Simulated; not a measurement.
# FeF6Rb2K, PBE: a self-consistent calculation at fixed positions

Program: an electronic-structure code (development build), plane waves with its own PAW datasets. The cell matches entry 1518173 of the Crystallography Open Database, at 0.992 times its volume per atom.

## Input

Lengths are in Å, energies in eV and positions fractional. Keys for the starting density, mixing and convergence are left out.

```yaml
crystal:
  lattice:
    - [0.0, 4.423147, 4.423147]
    - [4.423147, 0.0, 4.423147]
    - [4.423147, 4.423147, 0.0]
  atoms:
    - { symbol: Fe, position: [0.0, 0.0, 0.0] }
    - { symbol: F, position: [0.7843, 0.2157, 0.2157] }
    - { symbol: F, position: [0.2157, 0.7843, 0.2157] }
    - { symbol: F, position: [0.2157, 0.7843, 0.7843] }
    - { symbol: F, position: [0.7843, 0.2157, 0.7843] }
    - { symbol: F, position: [0.2157, 0.2157, 0.7843] }
    - { symbol: F, position: [0.7843, 0.7843, 0.2157] }
    - { symbol: Rb, position: [0.25, 0.25, 0.25] }
    - { symbol: Rb, position: [0.75, 0.75, 0.75] }
    - { symbol: K, position: [0.5, 0.5, 0.5] }
kpoints:
  mp_grid: { grid: [4, 4, 4], shift: [0.0, 0.0, 0.0] }
magnetization:
  spin_polarized: false
scf:
  occupations: { method: fermi_dirac }
  lower_state_search: "off"
hamiltonian:
  pseudopotentials: { kind: paw }
  xc: pbe
basis:
  ecutwfc: 420
```

## Result

- Free energy: -17411.4938 eV per cell, -1741.1494 eV per atom (its zero depends on the PAW datasets)
- Energy extrapolated to zero smearing: -17411.3598 eV per cell
- Valence electrons: 85
- k-points at the start of the run: 8
- Spin: not polarised

Electrons near each atom are the smooth valence density's integral over a sphere (radii in Å: Fe 1.40, F 0.96, Rb 1.40, K 1.40). The spheres may overlap, only waves up to 11 Å⁻¹ are summed, and the values aren't ionic charges.

| Atom | Electrons |
|---|---|
| Fe 1 | 16.56 |
| F 2 | 6.70 |
| F 3 | 6.70 |
| F 4 | 6.70 |
| F 5 | 6.70 |
| F 6 | 6.70 |
| F 7 | 6.70 |
| Rb 8 | 7.44 |
| Rb 9 | 7.44 |
| K 10 | 7.94 |

Long-wave Fourier components of the smooth valence density, as its integral over the cell times exp(-iG·r), in electrons:

| h k l | d, Å | Re | Im |
|---|---|---|---|
| 0 0 1 | 5.107 | 15.1 | 0.00 |
| 0 1 0 | 5.107 | 15.1 | 0.00 |
| 1 0 0 | 5.107 | 15.1 | 0.00 |
| 1 1 1 | 5.107 | 15.1 | 0.00 |
| 0 1 1 | 4.423 | 21.7 | 0.00 |
| 1 0 1 | 4.423 | 21.7 | 0.00 |
| 1 1 0 | 4.423 | 21.7 | 0.00 |
| 0 1 -1 | 3.128 | 16.3 | 0.00 |
| 1 0 -1 | 3.128 | 16.3 | 0.00 |
| 1 1 2 | 3.128 | 16.3 | 0.00 |
| 1 2 1 | 3.128 | 16.3 | 0.00 |
| 1 -1 0 | 3.128 | 16.3 | 0.00 |
| 2 1 1 | 3.128 | 16.3 | 0.00 |
| 0 1 2 | 2.667 | 4.15 | 0.00 |

This state isn't known to be the ground state.
